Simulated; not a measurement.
# F6Li, a composed functional: a self-consistent calculation at fixed positions

Program: an electronic-structure code (development build), plane waves with its own PAW datasets. The system is an isolated atom, molecule or cluster in a periodic box.

## Input

Lengths are in Å, energies in eV and positions fractional. Keys for the starting density, mixing and convergence are left out.

```yaml
crystal:
  lattice:
    - [11.85751, 0.0, 0.0]
    - [0.0, 11.85751, 0.0]
    - [0.0, 0.0, 11.85751]
  atoms:
    - { symbol: F, position: [0.5, 0.5, 0.299410836] }
    - { symbol: Li, position: [0.5, 0.5, 0.5] }
    - { symbol: F, position: [0.388376675, 0.381748193, 0.5] }
    - { symbol: F, position: [0.611623325, 0.618251807, 0.5] }
    - { symbol: F, position: [0.388376675, 0.618251807, 0.5] }
    - { symbol: F, position: [0.611623325, 0.381748193, 0.5] }
    - { symbol: F, position: [0.5, 0.5, 0.700589164] }
kpoints:
  mp_grid: { grid: [1, 1, 1], shift: [0, 0, 0] }
magnetization:
  spin_polarized: false
scf:
  occupations: { method: gaussian, width: 0.025 }
hamiltonian:
  pseudopotentials: { kind: paw }
  xc: { exchange: pbesol, correlation: pbesol, exx: { coeff: 0.09 } }
total_charge: 1
basis:
  ecutwfc: 420
```

## Result

- Free energy: -4976.7870 eV per cell, -710.9696 eV per atom (its zero depends on the PAW datasets)
- Valence electrons: 44
- k-points at the start of the run: 1
- Spin: not polarised

Electrons near each atom are the smooth valence density's integral over a sphere (radii in Å: F 0.96, Li 1.40). The spheres may overlap, only waves up to 11 Å⁻¹ are summed, and the values aren't ionic charges.

| Atom | Electrons |
|---|---|
| F 1 | 6.19 |
| Li 2 | 3.54 |
| F 3 | 6.25 |
| F 4 | 6.25 |
| F 5 | 6.25 |
| F 6 | 6.25 |
| F 7 | 6.19 |

Long-wave Fourier components of the smooth valence density, as its integral over the cell times exp(-iG·r), in electrons:

| h k l | d, Å | Re | Im |
|---|---|---|---|
| 0 0 1 | 11.857 | -33.8 | 0.00 |
| 0 1 0 | 11.857 | -36.0 | 0.00 |
| 1 0 0 | 11.857 | -36.8 | 0.00 |
| 0 1 1 | 8.384 | 26.1 | 0.00 |
| 0 1 -1 | 8.384 | 26.1 | 0.00 |
| 1 0 1 | 8.384 | 26.9 | 0.00 |
| 1 0 -1 | 8.384 | 26.9 | 0.00 |
| 1 1 0 | 8.384 | 30.7 | 0.00 |
| 1 -1 0 | 8.384 | 30.7 | 0.00 |
| 1 1 1 | 6.846 | -21.1 | 0.00 |
| 1 1 -1 | 6.846 | -21.1 | 0.00 |
| 1 -1 1 | 6.846 | -21.1 | 0.00 |
| 1 -1 -1 | 6.846 | -21.1 | 0.00 |
| 0 0 2 | 5.929 | 17.7 | 0.00 |

This state isn't known to be the ground state.
